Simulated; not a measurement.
# PbK2Cl6, PBEsol: a self-consistent calculation at fixed positions

Program: an electronic-structure code (development build), plane waves with its own PAW datasets. The cell is a known structure type with other elements put in, at an estimated volume. It was generated, and needn't be a real material.

## Input

Lengths are in Å, energies in eV and positions fractional. Keys for the starting density, mixing and convergence are left out.

```yaml
crystal:
  lattice:
    - [0.0, 5.121559, 5.121559]
    - [5.121559, 0.0, 5.121559]
    - [5.121559, 5.121559, 0.0]
  atoms:
    - { symbol: Pb, position: [0.0, 0.0, 0.0] }
    - { symbol: K, position: [0.25, 0.25, 0.25] }
    - { symbol: K, position: [0.75, 0.75, 0.75] }
    - { symbol: Cl, position: [0.76, 0.24, 0.24] }
    - { symbol: Cl, position: [0.24, 0.76, 0.24] }
    - { symbol: Cl, position: [0.24, 0.76, 0.76] }
    - { symbol: Cl, position: [0.76, 0.24, 0.76] }
    - { symbol: Cl, position: [0.24, 0.24, 0.76] }
    - { symbol: Cl, position: [0.76, 0.76, 0.24] }
kpoints:
  mp_grid: { grid: [3, 3, 3], shift: [0.0, 0.0, 0.0] }
magnetization:
  spin_polarized: false
scf:
  occupations: { method: fermi_dirac, width: 0.0209 }
  lower_state_search: "off"
hamiltonian:
  pseudopotentials: { kind: paw }
  xc: pbesol
total_charge: -2
basis:
  ecutwfc: 420
```

## Result

- Free energy: -21153.7679 eV per cell, -2350.4187 eV per atom (its zero depends on the PAW datasets)
- Energy extrapolated to zero smearing: -21153.7679 eV per cell
- Valence electrons: 76
- k-points at the start of the run: 4
- Spin: not polarised

Electrons near each atom are the smooth valence density's integral over a sphere (radii in Å: Pb 1.40, K 1.40, Cl 1.28). The spheres may overlap, only waves up to 11 Å⁻¹ are summed, and the values aren't ionic charges.

| Atom | Electrons |
|---|---|
| Pb 1 | 12.55 |
| K 2 | 7.79 |
| K 3 | 7.79 |
| Cl 4 | 6.32 |
| Cl 5 | 6.32 |
| Cl 6 | 6.32 |
| Cl 7 | 6.32 |
| Cl 8 | 6.32 |
| Cl 9 | 6.32 |

Long-wave Fourier components of the smooth valence density, as its integral over the cell times exp(-iG·r), in electrons:

| h k l | d, Å | Re | Im |
|---|---|---|---|
| 0 0 1 | 5.914 | 13.7 | 0.00 |
| 0 1 0 | 5.914 | 13.7 | 0.00 |
| 1 0 0 | 5.914 | 13.7 | 0.00 |
| 1 1 1 | 5.914 | 13.7 | 0.00 |
| 0 1 1 | 5.122 | 8.57 | 0.00 |
| 1 0 1 | 5.122 | 8.57 | 0.00 |
| 1 1 0 | 5.122 | 8.57 | 0.00 |
| 0 1 -1 | 3.622 | 11.7 | 0.00 |
| 1 0 -1 | 3.622 | 11.7 | 0.00 |
| 1 1 2 | 3.622 | 11.7 | 0.00 |
| 1 2 1 | 3.622 | 11.7 | 0.00 |
| 1 -1 0 | 3.622 | 11.7 | 0.00 |
| 2 1 1 | 3.622 | 11.7 | 0.00 |
| 0 1 2 | 3.088 | 7.26 | 0.00 |

This state isn't known to be the ground state.
